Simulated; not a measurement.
# Se6B2Tl2, PBE with spin-orbit coupling: a self-consistent calculation at fixed positions

Program: an electronic-structure code (development build), plane waves with its own PAW datasets. The cell is a known structure type with other elements put in, at an estimated volume. It was generated, and needn't be a real material.

## Input

Lengths are in Å, energies in eV and positions fractional. Keys for the starting density, mixing and convergence are left out.

```yaml
crystal:
  lattice:
    - [0.0, 6.997349, 0.0]
    - [4.026623, -3.498674, 4.578431]
    - [4.026623, 3.498674, -4.578431]
  atoms:
    - { symbol: Se, position: [0.5, 0.3051, 0.3051] }
    - { symbol: Se, position: [0.5, 0.6949, 0.6949] }
    - { symbol: B, position: [0.3372, 0.3372, 0.6628] }
    - { symbol: B, position: [0.6628, 0.6628, 0.3372] }
    - { symbol: Tl, position: [0.0, 0.7351, 0.7351] }
    - { symbol: Tl, position: [0.0, 0.2649, 0.2649] }
    - { symbol: Se, position: [0.4647, 0.222, 0.778] }
    - { symbol: Se, position: [0.9793, 0.222, 0.778] }
    - { symbol: Se, position: [0.5353, 0.778, 0.222] }
    - { symbol: Se, position: [0.0207, 0.778, 0.222] }
kpoints:
  mp_grid: { grid: [3, 3, 3], shift: [0.0, 0.0, 0.0] }
magnetization:
  noncollinear: true
  spin_orbit: true
scf:
  occupations: { method: methfessel_paxton, width: 0.093 }
hamiltonian:
  pseudopotentials: { kind: paw_fr }
  xc: pbe
total_charge: -2
basis:
  ecutwfc: 420
```

## Result

- Free energy: -56074.2782 eV per cell, -5607.4278 eV per atom (its zero depends on the PAW datasets)
- Energy extrapolated to zero smearing: -56074.2783 eV per cell
- Valence electrons: 130
- k-points at the start of the run: 8
- Spin: spinor wavefunctions, with every site's spin moment under 0.01 μB

Electrons near each atom are the smooth valence density's integral over a sphere (radii in Å: Se 1.40, B 1.15, Tl 1.40). The spheres may overlap, only waves up to 11 Å⁻¹ are summed, and the values aren't ionic charges.

| Atom | Electrons |
|---|---|
| Se 1 | 15.10 |
| Se 2 | 15.10 |
| B 3 | 2.98 |
| B 4 | 2.98 |
| Tl 5 | 11.19 |
| Tl 6 | 11.19 |
| Se 7 | 15.08 |
| Se 8 | 15.08 |
| Se 9 | 15.08 |
| Se 10 | 15.08 |

Long-wave Fourier components of the smooth valence density, as its integral over the cell times exp(-iG·r), in electrons:

| h k l | d, Å | Re | Im |
|---|---|---|---|
| 0 0 1 | 6.047 | -4.21 | 0.00 |
| 0 1 0 | 6.047 | -4.21 | 0.00 |
| 1 0 0 | 5.560 | -9.15 | 0.00 |
| 1 -1 1 | 5.560 | -9.15 | 0.00 |
| 1 0 1 | 5.282 | 14.6 | 0.00 |
| 1 -1 0 | 5.282 | 14.6 | 0.00 |
| 0 1 -1 | 4.578 | -6.33 | 0.00 |
| 0 1 1 | 4.027 | 17.6 | 0.00 |
| 2 -1 1 | 3.499 | -4.86 | 0.00 |
| 1 0 -1 | 3.460 | 3.05 | 0.00 |
| 1 1 0 | 3.460 | 3.05 | 0.00 |
| 1 -1 2 | 3.460 | 3.05 | 0.00 |
| 1 -2 1 | 3.460 | 3.05 | 0.00 |
| 1 0 2 | 3.261 | 1.77 | 0.00 |

This state isn't known to be the ground state.
